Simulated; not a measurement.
# Te6Ce2, PBE: a self-consistent calculation at fixed positions

Program: an electronic-structure code (development build), plane waves with its own PAW datasets. The cell matches entry 4124101 of the Crystallography Open Database, at 0.986 times its volume per atom.

## Input

Lengths are in Å, energies in eV and positions fractional. Keys for the starting density, mixing and convergence are left out.

```yaml
crystal:
  lattice:
    - [2.17658203, 12.927002, 0.0]
    - [2.17658203, -12.927002, 0.0]
    - [0.0, 0.0, -4.36481046]
  atoms:
    - { symbol: Te, position: [0.99311, 0.85369, 0.25] }
    - { symbol: Te, position: [0.85369, 0.99311, 0.75] }
    - { symbol: Ce, position: [0.08891, 0.75109, 0.75], spin: 1.0 }
    - { symbol: Ce, position: [0.75109, 0.08891, 0.25], spin: 1.0 }
    - { symbol: Te, position: [0.35218, 0.49222, 0.25] }
    - { symbol: Te, position: [0.49222, 0.35218, 0.75] }
    - { symbol: Te, position: [0.21373, 0.62207, 0.75] }
    - { symbol: Te, position: [0.62207, 0.21373, 0.25] }
kpoints:
  mp_grid: { grid: [4, 4, 4], shift: [0.0, 0.0, 0.0] }
magnetization:
  spin_polarized: true
scf:
  occupations: { method: fermi_dirac }
hamiltonian:
  pseudopotentials: { kind: paw }
  xc: pbe
basis:
  ecutwfc: 420
```

## Result

- Free energy: -55038.8944 eV per cell, -6879.8618 eV per atom (its zero depends on the PAW datasets)
- Energy extrapolated to zero smearing: -55038.6624 eV per cell
- Valence electrons: 120
- k-points at the start of the run: 21
- Spin: collinear
- Total spin moment of the cell: about 1.6 μB

Electrons near each atom are the smooth valence density's integral over a sphere (radii in Å: Te 1.40, Ce 1.40). The spheres may overlap, only waves up to 11 Å⁻¹ are summed, and the values aren't ionic charges. The spin moments are the program's own, from other spheres that don't overlap.

| Atom | Electrons | Spin moment, μB |
|---|---|---|
| Te 1 | 14.04 | 0.00 |
| Te 2 | 14.04 | 0.00 |
| Ce 3 | 9.29 | 0.80 |
| Ce 4 | 9.29 | 0.80 |
| Te 5 | 14.04 | 0.00 |
| Te 6 | 14.04 | 0.00 |
| Te 7 | 14.21 | -0.03 |
| Te 8 | 14.21 | -0.03 |

Long-wave Fourier components of the smooth valence density, as its integral over the cell times exp(-iG·r), in electrons:

| h k l | d, Å | Re | Im |
|---|---|---|---|
| 1 -1 0 | 12.927 | 1.71 | 0.00 |
| 2 -2 0 | 6.463 | -7.36 | 0.00 |
| 3 -3 0 | 4.309 | -23.6 | 0.00 |
| 0 1 0 | 4.293 | 0.23 | -0.16 |
| 1 0 0 | 4.293 | 0.23 | -0.16 |
| 1 -1 1 | 4.135 | -1.08 | 0.00 |
| 1 -1 -1 | 4.135 | 1.08 | 0.00 |
| 1 -2 0 | 3.886 | 3.89 | -2.35 |
| 2 -1 0 | 3.886 | 3.89 | 2.35 |
| 2 -2 1 | 3.617 | 9.25 | 0.00 |
| 2 -2 -1 | 3.617 | -9.25 | 0.00 |
| 3 -2 0 | 3.330 | -12.4 | -7.03 |
| 2 -3 0 | 3.330 | -12.4 | 7.03 |
| 4 -4 0 | 3.232 | -56.2 | 0.00 |

This state isn't known to be the ground state. An open f shell has many self-consistent states, and a run often ends in a higher one.
